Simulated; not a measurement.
# Os4Lu2Si4, PBE: a self-consistent calculation at fixed positions

Program: an electronic-structure code (development build), plane waves with its own PAW datasets. The cell is strained, with displaced atoms. It was generated, and needn't be a real material.

## Input

Lengths are in Å, energies in eV and positions fractional. Keys for the starting density, mixing and convergence are left out.

```yaml
crystal:
  lattice:
    - [-1.833795, 1.96769, 4.656661]
    - [4.014333, 0.027342, 0.137447]
    - [1.888478, 6.078704, -4.70871]
  atoms:
    - { symbol: Os, position: [0.119388, 0.220434, 0.621193] }
    - { symbol: Os, position: [0.645002, 0.277698, 0.130711] }
    - { symbol: Os, position: [0.350874, 0.767406, 0.863262] }
    - { symbol: Os, position: [0.864203, 0.759892, 0.344332] }
    - { symbol: Lu, position: [0.013092, 0.967155, 0.023553] }
    - { symbol: Lu, position: [0.538847, 0.023003, 0.511686] }
    - { symbol: Si, position: [0.069609, 0.317388, 0.32844] }
    - { symbol: Si, position: [0.569852, 0.405904, 0.811943] }
    - { symbol: Si, position: [0.459543, 0.601912, 0.174197] }
    - { symbol: Si, position: [0.950298, 0.621437, 0.702344] }
kpoints:
  mp_grid: { grid: [4, 5, 3], shift: [0.5, 0.5, 0.5] }
magnetization:
  spin_polarized: false
scf:
  occupations: { method: fermi_dirac }
  lower_state_search: "off"
hamiltonian:
  pseudopotentials: { kind: paw }
  xc: pbe
basis:
  ecutwfc: 420
```

## Result

- Free energy: -77548.4209 eV per cell, -7754.8421 eV per atom (its zero depends on the PAW datasets)
- Energy extrapolated to zero smearing: -77548.3385 eV per cell
- Valence electrons: 130
- k-points at the start of the run: 30
- Spin: not polarised

Electrons near each atom are the smooth valence density's integral over a sphere (radii in Å: Os 1.40, Lu 1.40, Si 1.40). The spheres may overlap, only waves up to 11 Å⁻¹ are summed, and the values aren't ionic charges.

| Atom | Electrons |
|---|---|
| Os 1 | 15.45 |
| Os 2 | 15.63 |
| Os 3 | 15.52 |
| Os 4 | 15.58 |
| Lu 5 | 23.01 |
| Lu 6 | 22.95 |
| Si 7 | 4.75 |
| Si 8 | 4.27 |
| Si 9 | 5.14 |
| Si 10 | 4.65 |

Long-wave Fourier components of the smooth valence density, as its integral over the cell times exp(-iG·r), in electrons:

| h k l | d, Å | Re | Im |
|---|---|---|---|
| 0 0 1 | 7.440 | 0.80 | -3.02 |
| 1 0 0 | 4.931 | 2.92 | 4.27 |
| 1 0 -1 | 4.730 | -9.33 | -0.57 |
| 0 1 0 | 3.783 | 35.0 | 1.14 |
| 0 0 2 | 3.720 | 26.5 | -9.08 |
| 1 0 1 | 3.684 | 38.3 | -9.35 |
| 1 -1 -1 | 3.603 | 31.0 | -2.52 |
| 0 1 1 | 3.580 | -2.80 | 9.57 |
| 1 -1 0 | 3.463 | 1.09 | -6.07 |
| 1 0 -2 | 3.442 | -3.52 | 3.15 |
| 0 1 -1 | 3.197 | -3.35 | 6.90 |
| 1 -1 -2 | 3.059 | -0.30 | 4.23 |
| 0 1 2 | 2.859 | 2.57 | -9.23 |
| 1 -1 1 | 2.819 | 1.59 | -15.3 |

This state isn't known to be the ground state.
